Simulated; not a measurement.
# Se4Cu2Al2, r2SCAN: a self-consistent calculation at fixed positions

Program: an electronic-structure code (development build), plane waves with its own PAW datasets. The cell is strained, with displaced atoms. It was generated, and needn't be a real material.

## Input

Lengths are in Å, energies in eV and positions fractional. Keys for the starting density, mixing and convergence are left out.

```yaml
crystal:
  lattice:
    - [0.000526, 5.716536, 0.00268]
    - [5.724669, 0.000526, 0.005602]
    - [2.857151, 2.855926, -5.570229]
  atoms:
    - { symbol: Se, position: [0.369685, 0.376492, 0.765214] }
    - { symbol: Se, position: [0.622297, 0.113952, 0.252863] }
    - { symbol: Se, position: [0.87822, 0.873777, 0.744752] }
    - { symbol: Se, position: [0.131806, 0.622891, 0.244767] }
    - { symbol: Cu, position: [0.003557, 0.998714, 0.993403] }
    - { symbol: Cu, position: [0.749507, 0.258923, 0.498191] }
    - { symbol: Al, position: [0.506293, 0.504773, 0.007436] }
    - { symbol: Al, position: [0.246497, 0.745836, 0.510144] }
kpoints:
  mp_grid: { grid: [4, 4, 3], shift: [0.0, 0.5, 0.0] }
magnetization:
  spin_polarized: false
scf:
  occupations: { method: gaussian, width: 0.1167 }
  lower_state_search: "off"
hamiltonian:
  pseudopotentials: { kind: paw }
  xc: r2scan
basis:
  ecutwfc: 500
```

## Result

- Free energy: -36261.6577 eV per cell, -4532.7072 eV per atom (its zero depends on the PAW datasets)
- Energy extrapolated to zero smearing: -36261.6577 eV per cell
- Valence electrons: 108
- k-points at the start of the run: 24
- Spin: not polarised

Electrons near each atom are the smooth valence density's integral over a sphere (radii in Å: Se 1.40, Cu 1.40, Al 1.40). The spheres may overlap, only waves up to 11 Å⁻¹ are summed, and the values aren't ionic charges.

| Atom | Electrons |
|---|---|
| Se 1 | 15.19 |
| Se 2 | 15.18 |
| Se 3 | 15.21 |
| Se 4 | 15.19 |
| Cu 5 | 18.50 |
| Cu 6 | 18.46 |
| Al 7 | 2.11 |
| Al 8 | 2.08 |

Long-wave Fourier components of the smooth valence density, as the integral over the cell of the density times exp(-iG·r), in electrons:

| h k l | d, Å | Re | Im |
|---|---|---|---|
| 0 0 1 | 5.574 | 1.08 | 0.48 |
| 0 1 0 | 5.097 | 15.0 | -14.7 |
| 1 0 0 | 5.089 | 15.5 | 14.2 |
| 0 1 1 | 5.088 | 14.9 | 15.1 |
| 1 0 1 | 5.085 | 15.1 | -15.8 |
| 1 1 1 | 4.045 | 0.01 | 2.59 |
| 1 -1 0 | 4.045 | 0.04 | 0.12 |
| 1 1 0 | 3.277 | 30.7 | 45.0 |
| 1 -1 1 | 3.275 | 33.1 | 47.2 |
| 1 -1 -1 | 3.273 | 30.9 | -46.2 |
| 1 1 2 | 3.271 | 31.1 | -45.4 |
| 0 1 -1 | 3.120 | 13.7 | 13.8 |
| 1 0 -1 | 3.117 | 13.7 | -17.8 |
| 1 0 2 | 3.114 | 15.1 | 13.4 |

This state isn't known to be the ground state.
